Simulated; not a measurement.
# Ti2, PBE: a self-consistent calculation at fixed positions

Program: an electronic-structure code (development build), plane waves with its own PAW datasets. The cell matches entry 1532765 of the Crystallography Open Database, at 0.974 times its volume per atom.

## Input

Lengths are in Å, energies in eV and positions fractional. Keys for the starting density, mixing and convergence are left out.

```yaml
crystal:
  lattice:
    - [2.880506, 0.0, 0.0]
    - [-1.440253, 2.494596, 0.0]
    - [0.0, 0.0, 4.625124]
  atoms:
    - { symbol: Ti, position: [0.3333, 0.6667, 0.25] }
    - { symbol: Ti, position: [0.6666, 0.3333, 0.75] }
kpoints:
  mp_grid: { grid: [7, 7, 4], shift: [0.0, 0.0, 0.0] }
magnetization:
  spin_polarized: false
scf:
  occupations: { method: fermi_dirac }
  lower_state_search: "off"
hamiltonian:
  pseudopotentials: { kind: paw }
  xc: pbe
basis:
  ecutwfc: 420
```

## Result

- Free energy: -4999.3447 eV per cell, -2499.6723 eV per atom (its zero depends on the PAW datasets)
- Energy extrapolated to zero smearing: -4999.3098 eV per cell
- Valence electrons: 24
- k-points at the start of the run: 48
- Spin: not polarised

Electrons near each atom are the smooth valence density's integral over a sphere (radii in Å: Ti 1.40). The spheres may overlap, only waves up to 11 Å⁻¹ are summed, and the values aren't ionic charges.

| Atom | Electrons |
|---|---|
| Ti 1 | 11.03 |
| Ti 2 | 11.03 |

Long-wave Fourier components of the smooth valence density, as its integral over the cell times exp(-iG·r), in electrons:

| h k l | d, Å | Re | Im |
|---|---|---|---|
| 0 1 0 | 2.495 | -6.20 | 0.00 |
| 1 0 0 | 2.495 | -6.20 | 0.00 |
| 1 -1 0 | 2.495 | -6.20 | 0.00 |
| 0 0 2 | 2.313 | -11.4 | 0.00 |
| 0 1 1 | 2.196 | 9.27 | 0.00 |
| 0 1 -1 | 2.196 | -9.27 | 0.00 |
| 1 0 1 | 2.196 | -9.26 | 0.00 |
| 1 0 -1 | 2.196 | 9.26 | 0.00 |
| 1 -1 1 | 2.196 | 9.26 | 0.00 |
| 1 -1 -1 | 2.196 | -9.26 | 0.00 |
| 0 1 2 | 1.696 | 3.88 | 0.00 |
| 0 1 -2 | 1.696 | 3.88 | 0.00 |
| 1 0 2 | 1.696 | 3.88 | 0.00 |
| 1 0 -2 | 1.696 | 3.88 | 0.00 |

This state isn't known to be the ground state.
